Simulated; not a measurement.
# Pr2Se2Te4B, r2SCAN: a self-consistent calculation at fixed positions

Program: an electronic-structure code (development build), plane waves with its own PAW datasets. The cell is a crystal's, with a point defect. It was generated, and needn't be a real material.

## Input

Lengths are in Å, energies in eV and positions fractional. Keys for the starting density, mixing and convergence are left out.

```yaml
crystal:
  lattice:
    - [4.177249, 0.006722, 0.01842]
    - [2.068882, -12.36573, -0.044563]
    - [-0.018464, -0.018352, -4.240619]
  atoms:
    - { symbol: Pr, position: [0.138423, 0.652376, 0.767369] }
    - { symbol: Pr, position: [0.824413, 0.359175, 0.262599] }
    - { symbol: Se, position: [0.319147, 0.402452, 0.743046] }
    - { symbol: Se, position: [0.701938, 0.592999, 0.251326] }
    - { symbol: Te, position: [0.902371, 0.155474, 0.752659] }
    - { symbol: Te, position: [0.076494, 0.845727, 0.262658] }
    - { symbol: Te, position: [0.574587, 0.858657, 0.753421] }
    - { symbol: Te, position: [0.439836, 0.142753, 0.253507] }
    - { symbol: B, position: [0.454874, 0.036114, 0.788769] }
kpoints:
  mp_grid: { grid: [5, 2, 4], shift: [0.5, 0.0, 0.0] }
magnetization:
  spin_polarized: false
scf:
  occupations: { method: fermi_dirac }
  lower_state_search: standard
hamiltonian:
  pseudopotentials: { kind: paw }
  xc: r2scan
basis:
  ecutwfc: 500
```

## Result

- Free energy: -52992.6227 eV per cell, -5888.0692 eV per atom (its zero depends on the PAW datasets)
- Energy extrapolated to zero smearing: -52992.2663 eV per cell
- Valence electrons: 125
- k-points at the start of the run: 22
- Spin: not polarised

Electrons near each atom are the smooth valence density's integral over a sphere (radii in Å: Pr 1.40, Se 1.40, Te 1.40, B 1.15). The spheres may overlap, only waves up to 11 Å⁻¹ are summed, and the values aren't ionic charges.

| Atom | Electrons |
|---|---|
| Pr 1 | 10.41 |
| Pr 2 | 10.40 |
| Se 3 | 15.17 |
| Se 4 | 15.19 |
| Te 5 | 14.21 |
| Te 6 | 14.22 |
| Te 7 | 14.25 |
| Te 8 | 14.21 |
| B 9 | 2.57 |

Long-wave Fourier components of the smooth valence density, as its integral over the cell times exp(-iG·r), in electrons:

| h k l | d, Å | Re | Im |
|---|---|---|---|
| 0 1 0 | 12.369 | -1.12 | -0.62 |
| 0 2 0 | 6.184 | -8.70 | -0.21 |
| 0 0 1 | 4.240 | -0.73 | 1.78 |
| 0 3 0 | 4.123 | -21.9 | -2.06 |
| 1 0 0 | 4.121 | -3.68 | 3.38 |
| 1 1 0 | 4.117 | -2.07 | 3.03 |
| 0 1 1 | 4.022 | 4.15 | 3.23 |
| 0 1 -1 | 4.001 | -3.23 | -1.58 |
| 1 -1 0 | 3.731 | 0.10 | -4.45 |
| 1 2 0 | 3.722 | 1.98 | -0.50 |
| 0 2 1 | 3.511 | -9.43 | -2.45 |
| 0 2 -1 | 3.483 | 9.88 | -2.16 |
| 1 -2 0 | 3.197 | -20.0 | 1.10 |
| 1 3 0 | 3.187 | -15.7 | -0.27 |

This state isn't known to be the ground state.
